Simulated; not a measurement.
# Yb2O2Cl2, PBE +U with spin-orbit coupling: a self-consistent calculation at fixed positions

Program: an electronic-structure code (development build), plane waves with its own PAW datasets. The cell is a known structure type with other elements put in, then strained and with its atoms displaced. It was generated, and needn't be a real material.

## Input

Lengths are in Å, energies in eV and positions fractional. Keys for the starting density, mixing and convergence are left out.

```yaml
crystal:
  lattice:
    - [3.818945, 0.018067, 0.015437]
    - [0.018067, 3.875003, -0.056517]
    - [0.026178, -0.095844, 6.592033]
  atoms:
    - { symbol: Yb, position: [0.008455, 0.487932, 0.157439], spin: 1, spin_axis: [0.00397, -0.01454, 0.99989] }
    - { symbol: Yb, position: [0.490972, 0.014524, 0.831662], spin: -1, spin_axis: [0.00397, -0.01454, 0.99989] }
    - { symbol: O, position: [0.013556, 0.994957, 0.007011] }
    - { symbol: O, position: [0.481586, 0.502027, 0.992093] }
    - { symbol: Cl, position: [0.985806, 0.459172, 0.610978] }
    - { symbol: Cl, position: [0.499925, 0.006247, 0.355504] }
kpoints:
  mp_grid: { grid: [5, 5, 3], shift: [0.0, 0.5, 0.5] }
magnetization:
  noncollinear: true
  spin_orbit: true
scf:
  occupations: { method: fermi_dirac }
hamiltonian:
  pseudopotentials: { kind: paw_fr }
  xc: pbe
  hubbard:
    projectors: all-electron-ortho-atomic
    sites: [{ species: Yb, l: f, u_eff: 5.88 }]
basis:
  ecutwfc: 420
```

## Result

- Free energy: -30925.5805 eV per cell, -5154.2634 eV per atom (its zero depends on the PAW datasets)
- Energy extrapolated to zero smearing: -30925.5804 eV per cell
- Valence electrons: 74
- k-points at the start of the run: 75
- Spin: spinor wavefunctions
- Total spin moment of the cell: about (0.0, 0.0, 0.0) μB

Electrons near each atom are the smooth valence density's integral over a sphere (radii in Å: Yb 1.40, O 0.95, Cl 1.28). The spheres may overlap, only waves up to 11 Å⁻¹ are summed, and the values aren't ionic charges. The spin moments are the program's own, under a smooth weight round each atom that overlaps its neighbours', so an atom can show some of a neighbour's spin and they needn't add up to the total.

| Atom | Electrons | Spin moment (x, y, z), μB |
|---|---|---|
| Yb 1 | 22.10 | -0.03, -0.09, 0.04 |
| Yb 2 | 22.01 | 0.02, 0.09, -0.04 |
| O 3 | 5.80 | 0.00, 0.00, 0.00 |
| O 4 | 5.80 | 0.00, 0.00, 0.00 |
| Cl 5 | 6.26 | 0.00, 0.00, 0.00 |
| Cl 6 | 6.28 | 0.00, 0.00, 0.00 |

Eigenvalues of the Hubbard occupation matrices (spin and orbital together):

- Yb 1 4f: 0.02 1.00 1.00 1.00 1.00 1.00 1.00 1.00 1.00 1.00 1.00 1.00 1.00 1.00
- Yb 2 4f: 0.03 1.00 1.00 1.00 1.00 1.00 1.00 1.00 1.00 1.00 1.00 1.00 1.00 1.00

Long-wave Fourier components of the smooth valence density, as its integral over the cell times exp(-iG·r), in electrons:

| h k l | d, Å | Re | Im |
|---|---|---|---|
| 0 0 1 | 6.590 | 25.5 | -0.12 |
| 0 1 0 | 3.874 | 0.12 | -4.24 |
| 1 0 0 | 3.819 | 0.01 | -2.64 |
| 0 1 -1 | 3.383 | -1.35 | -23.6 |
| 1 0 1 | 3.316 | 0.29 | -26.2 |
| 0 1 1 | 3.298 | 0.31 | 22.6 |
| 0 0 2 | 3.295 | -6.25 | -1.07 |
| 1 0 -1 | 3.292 | 0.57 | 21.6 |
| 1 1 0 | 2.733 | -28.0 | -0.52 |
| 1 -1 0 | 2.707 | -27.6 | 0.14 |
| 0 1 -2 | 2.547 | -2.40 | -29.0 |
| 1 1 -1 | 2.537 | -3.42 | 0.88 |
| 1 -1 1 | 2.527 | -0.34 | -0.29 |
| 1 1 1 | 2.511 | -3.67 | 0.88 |

This state isn't known to be the ground state.
